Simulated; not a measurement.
# Ba2O6MnW, PBE +U: a self-consistent calculation at fixed positions

Program: an electronic-structure code (development build), plane waves with its own PAW datasets. The cell is strained, with displaced atoms. It was generated, and needn't be a real material.

## Input

Lengths are in Å, energies in eV and positions fractional. Keys for the starting density, mixing and convergence are left out.

```yaml
crystal:
  lattice:
    - [-0.000141, 4.140676, 4.135409]
    - [4.143323, -0.003211, 4.138479]
    - [4.141401, 4.141824, -0.001289]
  atoms:
    - { symbol: Ba, position: [0.263041, 0.225101, 0.268268] }
    - { symbol: Ba, position: [0.768396, 0.748865, 0.73409] }
    - { symbol: O, position: [0.749332, 0.247089, 0.264467] }
    - { symbol: O, position: [0.2022, 0.787807, 0.267803] }
    - { symbol: O, position: [0.251782, 0.743334, 0.740349] }
    - { symbol: O, position: [0.747948, 0.253416, 0.762726] }
    - { symbol: O, position: [0.25526, 0.243267, 0.756413] }
    - { symbol: O, position: [0.759585, 0.756868, 0.225994] }
    - { symbol: Mn, position: [0.001505, 0.98136, 0.010155], spin: -4.5 }
    - { symbol: W, position: [0.516248, 0.515422, 0.468983], spin: 1.0 }
kpoints:
  mp_grid: { grid: [4, 4, 4], shift: [0.5, 0.5, 0.0] }
magnetization:
  spin_polarized: true
scf:
  occupations: { method: gaussian, width: 0.0297 }
hamiltonian:
  pseudopotentials: { kind: paw }
  xc: pbe
  hubbard:
    projectors: all-electron-ortho-atomic
    sites:
      - { species: Mn, l: d, u_eff: 1.0 }
      - { species: W, l: d, u_eff: 2.62 }
    double_counting: amf
basis:
  ecutwfc: 420
```

## Result

- Free energy: -29595.1718 eV per cell, -2959.5172 eV per atom (its zero depends on the PAW datasets)
- Energy extrapolated to zero smearing: -29595.1707 eV per cell
- Valence electrons: 85
- k-points at the start of the run: 32
- Spin: collinear
- Total spin moment of the cell: about -3.2 μB

Electrons near each atom are the smooth valence density's integral over a sphere (radii in Å: Ba 1.40, O 0.95, Mn 1.40, W 1.40). The spheres may overlap, only waves up to 11 Å⁻¹ are summed, and the values aren't ionic charges. The spin moments are the program's own, from other spheres that don't overlap.

| Atom | Electrons | Spin moment, μB |
|---|---|---|
| Ba 1 | 7.39 | 0.00 |
| Ba 2 | 7.39 | 0.00 |
| O 3 | 5.68 | -0.04 |
| O 4 | 5.67 | -0.01 |
| O 5 | 5.65 | -0.06 |
| O 6 | 5.61 | 0.00 |
| O 7 | 5.60 | 0.01 |
| O 8 | 5.71 | 0.02 |
| Mn 9 | 14.73 | -3.07 |
| W 10 | 12.47 | 0.26 |

Long-wave Fourier components of the smooth valence density, as the integral over the cell of the density times exp(-iG·r), in electrons:

| h k l | d, Å | Re | Im |
|---|---|---|---|
| 0 1 0 | 4.785 | 4.63 | 2.30 |
| 0 0 1 | 4.782 | 1.09 | -2.53 |
| 1 0 0 | 4.780 | 4.09 | 1.07 |
| 1 1 1 | 4.780 | 1.33 | 0.55 |
| 1 0 1 | 4.143 | 21.0 | 0.41 |
| 0 1 1 | 4.142 | 20.7 | -1.17 |
| 1 1 0 | 4.138 | 20.7 | 0.66 |
| 1 -1 0 | 2.930 | 15.2 | -5.07 |
| 0 1 -1 | 2.929 | 14.2 | 1.58 |
| 1 1 2 | 2.929 | 14.6 | 2.98 |
| 1 2 1 | 2.928 | 14.3 | -0.88 |
| 1 0 -1 | 2.927 | 14.1 | 0.90 |
| 2 1 1 | 2.926 | 14.7 | -1.57 |
| 1 -1 1 | 2.499 | 2.19 | -3.05 |

This state isn't known to be the ground state.
